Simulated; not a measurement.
# Si, a composed functional: a self-consistent calculation at fixed positions

Program: an electronic-structure code (development build), plane waves with its own PAW datasets. The cell is a known structure type with other elements put in, then strained and with its atoms displaced. It was generated, and needn't be a real material.

## Input

Lengths are in Å, energies in eV and positions fractional. Keys for the starting density, mixing and convergence are left out.

```yaml
crystal:
  lattice:
    - [-0.033877, 2.3505, 2.386352]
    - [2.318017, -0.004234, 2.356709]
    - [2.363454, 2.366294, -0.049671]
  atoms:
    - { symbol: Si, position: [0.032342, 0.01975, 0.921261] }
kpoints:
  mp_grid: { grid: [6, 7, 6], shift: [0.0, 0.0, 0.5] }
magnetization:
  spin_polarized: false
scf:
  occupations: { method: gaussian, width: 0.018 }
  lower_state_search: "off"
hamiltonian:
  pseudopotentials: { kind: paw }
  xc: { exchange: { pbe: 0.2, rpbe: 0.8 }, correlation: pbe }
basis:
  ecutwfc: 420
```

## Result

- Free energy: -636.8526 eV per cell, -636.8526 eV per atom (its zero depends on the PAW datasets)
- Energy extrapolated to zero smearing: -636.8525 eV per cell
- Valence electrons: 4
- k-points at the start of the run: 126
- Spin: not polarised

Electrons near each atom are the smooth valence density's integral over a sphere (radii in Å: Si 1.40). The spheres may overlap, only waves up to 11 Å⁻¹ are summed, and the values aren't ionic charges.

| Atom | Electrons |
|---|---|
| Si 1 | 2.60 |

Long-wave Fourier components of the smooth valence density, as its integral over the cell times exp(-iG·r), in electrons:

| h k l | d, Å | Re | Im |
|---|---|---|---|
| 0 0 1 | 2.780 | 0.62 | 0.33 |
| 1 0 0 | 2.756 | 0.67 | -0.14 |
| 0 1 0 | 2.711 | 0.63 | -0.08 |
| 1 1 1 | 2.704 | 0.62 | 0.10 |
| 1 1 0 | 2.395 | 0.31 | -0.10 |
| 1 0 1 | 2.360 | 0.28 | 0.09 |
| 0 1 1 | 2.357 | 0.28 | 0.11 |
| 1 0 -1 | 1.709 | -0.06 | 0.05 |
| 0 1 -1 | 1.688 | -0.07 | 0.05 |
| 2 1 1 | 1.674 | -0.09 | 0.00 |
| 1 1 2 | 1.672 | -0.07 | -0.06 |
| 1 -1 0 | 1.664 | -0.09 | 0.01 |
| 1 2 1 | 1.653 | -0.10 | 0.00 |
| 1 1 -1 | 1.458 | -0.09 | 0.10 |

This state isn't known to be the ground state.
